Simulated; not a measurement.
# Fe2C2O6In9Te9, a composed functional: a self-consistent calculation at fixed positions

Program: an electronic-structure code (development build), plane waves with its own PAW datasets. The cell is a stack of two films. It was generated, and needn't be a real material.

## Input

Lengths are in Å, energies in eV and positions fractional. Keys for the starting density, mixing and convergence are left out.

```yaml
crystal:
  lattice:
    - [4.536707, -0.001187, 0.002891]
    - [2.26723, 4.314316, 0.01563]
    - [0.021739, 0.112841, 34.259963]
  atoms:
    - { symbol: Fe, position: [0.906615, 0.56486, 0.079864] }
    - { symbol: Fe, position: [0.583441, 0.17031, 0.016992] }
    - { symbol: C, position: [0.561829, 0.243352, 0.110988] }
    - { symbol: C, position: [0.237656, 0.865714, 0.049071] }
    - { symbol: O, position: [0.82235, 0.428426, 0.021092] }
    - { symbol: O, position: [0.83722, 0.247088, 0.110059] }
    - { symbol: O, position: [0.367905, 0.327017, 0.07538] }
    - { symbol: O, position: [0.339156, 0.947009, 0.01371] }
    - { symbol: O, position: [0.966566, 0.860283, 0.049515] }
    - { symbol: O, position: [0.422854, 0.798141, 0.082861] }
    - { symbol: In, position: [0.924243, 0.572843, 0.158533] }
    - { symbol: In, position: [0.246622, 0.917444, 0.254558] }
    - { symbol: In, position: [0.575693, 0.244577, 0.346794] }
    - { symbol: In, position: [0.91011, 0.568221, 0.443503] }
    - { symbol: In, position: [0.249865, 0.904965, 0.53829] }
    - { symbol: In, position: [0.589781, 0.245938, 0.632384] }
    - { symbol: In, position: [0.912101, 0.581541, 0.728959] }
    - { symbol: In, position: [0.244808, 0.914649, 0.823654] }
    - { symbol: In, position: [0.572521, 0.250169, 0.919164] }
    - { symbol: Te, position: [0.587199, 0.240098, 0.206276] }
    - { symbol: Te, position: [0.916233, 0.583536, 0.301336] }
    - { symbol: Te, position: [0.248505, 0.909065, 0.395872] }
    - { symbol: Te, position: [0.586343, 0.239115, 0.49023] }
    - { symbol: Te, position: [0.918279, 0.575284, 0.586509] }
    - { symbol: Te, position: [0.242224, 0.911963, 0.682526] }
    - { symbol: Te, position: [0.580986, 0.244031, 0.776948] }
    - { symbol: Te, position: [0.932328, 0.575288, 0.872068] }
    - { symbol: Te, position: [0.244171, 0.910946, 0.967078] }
kpoints:
  mp_grid: { grid: [5, 4, 1], shift: [0.5, 0.0, 0.0] }
magnetization:
  spin_polarized: false
scf:
  occupations: { method: fermi_dirac, width: 0.0961 }
  lower_state_search: "off"
hamiltonian:
  pseudopotentials: { kind: paw }
  xc:
    exchange: { pbe: { weight: 1.0, kappa: 0.743, mu: 0.1973 } }
    correlation: pbesol
basis:
  ecutwfc: 420
```

## Result

- Free energy: -125853.1440 eV per cell, -4494.7551 eV per atom (its zero depends on the PAW datasets)
- Energy extrapolated to zero smearing: -125852.8566 eV per cell
- Valence electrons: 337
- k-points at the start of the run: 11
- Spin: not polarised

Electrons near each atom are the smooth valence density's integral over a sphere (radii in Å: Fe 1.40, C 1.06, O 0.95, In 1.40, Te 1.40). The spheres may overlap, only waves up to 11 Å⁻¹ are summed, and the values aren't ionic charges.

| Atom | Electrons |
|---|---|
| Fe 1 | 16.34 |
| Fe 2 | 15.79 |
| C 3 | 4.67 |
| C 4 | 5.40 |
| O 5 | 5.47 |
| O 6 | 5.95 |
| O 7 | 5.77 |
| O 8 | 6.15 |
| O 9 | 6.05 |
| O 10 | 5.80 |
| In 11 | 11.32 |
| In 12 | 11.30 |
| In 13 | 11.29 |
| In 14 | 11.29 |
| In 15 | 11.29 |
| In 16 | 11.29 |
| In 17 | 11.29 |
| In 18 | 11.30 |
| In 19 | 11.32 |
| Te 20 | 14.06 |
| Te 21 | 14.07 |
| Te 22 | 14.05 |
| Te 23 | 14.06 |
| Te 24 | 14.06 |
| Te 25 | 14.05 |
| Te 26 | 14.06 |
| Te 27 | 14.06 |
| Te 28 | 14.78 |

Long-wave Fourier components of the smooth valence density, as its integral over the cell times exp(-iG·r), in electrons:

| h k l | d, Å | Re | Im |
|---|---|---|---|
| 0 0 1 | 34.259 | 30.5 | -9.29 |
| 0 0 2 | 17.130 | 25.6 | -16.3 |
| 0 0 3 | 11.420 | 18.7 | -22.6 |
| 0 0 4 | 8.565 | 9.68 | -25.6 |
| 0 0 5 | 6.852 | -0.69 | -22.1 |
| 0 0 6 | 5.710 | -7.13 | -14.4 |
| 0 0 7 | 4.894 | -7.82 | -8.71 |
| 0 1 0 | 4.315 | -1.26 | -9.43 |
| 0 1 1 | 4.285 | -1.10 | 1.11 |
| 0 0 8 | 4.282 | -6.44 | 3.18 |
| 0 1 -1 | 4.277 | 5.21 | -15.5 |
| 0 1 2 | 4.191 | 7.50 | 10.5 |
| 0 1 -2 | 4.178 | 13.3 | -15.3 |
| 0 1 3 | 4.045 | 23.6 | 12.2 |

This state isn't known to be the ground state.
